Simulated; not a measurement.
# ClLuO4Bi2, a composed functional: a self-consistent calculation at fixed positions

Program: an electronic-structure code (development build), plane waves with its own PAW datasets. The cell matches entry 1526508 of the Crystallography Open Database, at 0.968 times its volume per atom.

## Input

Lengths are in Å, energies in eV and positions fractional. Keys for the starting density, mixing and convergence are left out.

```yaml
crystal:
  lattice:
    - [3.78130076, 0.0, 0.0]
    - [0.0, 3.78130076, 0.0]
    - [0.0, 0.0, 8.75894527]
  atoms:
    - { symbol: Cl, position: [0.0, 0.0, 0.5] }
    - { symbol: Lu, position: [0.0, 0.0, 0.0] }
    - { symbol: O, position: [0.5, 0.0, 0.848] }
    - { symbol: O, position: [0.0, 0.5, 0.848] }
    - { symbol: O, position: [0.5, 0.0, 0.152] }
    - { symbol: O, position: [0.0, 0.5, 0.152] }
    - { symbol: Bi, position: [0.5, 0.5, 0.7193] }
    - { symbol: Bi, position: [0.5, 0.5, 0.2807] }
kpoints:
  mp_grid: { grid: [3, 3, 1], shift: [0, 0, 0] }
magnetization:
  spin_polarized: false
scf:
  occupations: { method: fermi_dirac }
hamiltonian:
  pseudopotentials: { kind: paw }
  xc: { exchange: pbe, correlation: pbe, exx: { coeff: 0.112 } }
basis:
  ecutwfc: 420
```

## Result

The hybrid ran on the mesh above. Its free energy and density were then corrected to a 5×5×2 mesh, by adding the change that a PBE run showed between the two meshes.

- Free energy: -42880.1895 eV per cell, -5360.0237 eV per atom (its zero depends on the PAW datasets)
- Valence electrons: 86
- k-points at the start of the run: 3
- Spin: not polarised

Electrons near each atom are the smooth valence density's integral over a sphere (radii in Å: Cl 1.28, Lu 1.40, O 0.95, Bi 1.40). The spheres may overlap, only waves up to 11 Å⁻¹ are summed, and the values aren't ionic charges.

| Atom | Electrons |
|---|---|
| Cl 1 | 6.22 |
| Lu 2 | 23.04 |
| O 3 | 5.76 |
| O 4 | 5.76 |
| O 5 | 5.76 |
| O 6 | 5.76 |
| Bi 7 | 12.80 |
| Bi 8 | 12.80 |

Long-wave Fourier components of the smooth valence density, as its integral over the cell times exp(-iG·r), in electrons:

| h k l | d, Å | Re | Im |
|---|---|---|---|
| 0 0 1 | 8.759 | 25.4 | 0.00 |
| 0 0 2 | 4.380 | -1.17 | 0.00 |
| 0 1 0 | 3.781 | 4.77 | 0.00 |
| 1 0 0 | 3.781 | 4.77 | 0.00 |
| 0 1 1 | 3.472 | 18.0 | 0.00 |
| 0 1 -1 | 3.472 | 18.0 | 0.00 |
| 1 0 1 | 3.472 | 18.0 | 0.00 |
| 1 0 -1 | 3.472 | 18.0 | 0.00 |
| 0 0 3 | 2.920 | 4.76 | 0.00 |
| 0 1 2 | 2.862 | 33.9 | 0.00 |
| 0 1 -2 | 2.862 | 33.9 | 0.00 |
| 1 0 2 | 2.862 | 33.9 | 0.00 |
| 1 0 -2 | 2.862 | 33.9 | 0.00 |
| 1 1 0 | 2.674 | 16.0 | 0.00 |

This state isn't known to be the ground state.
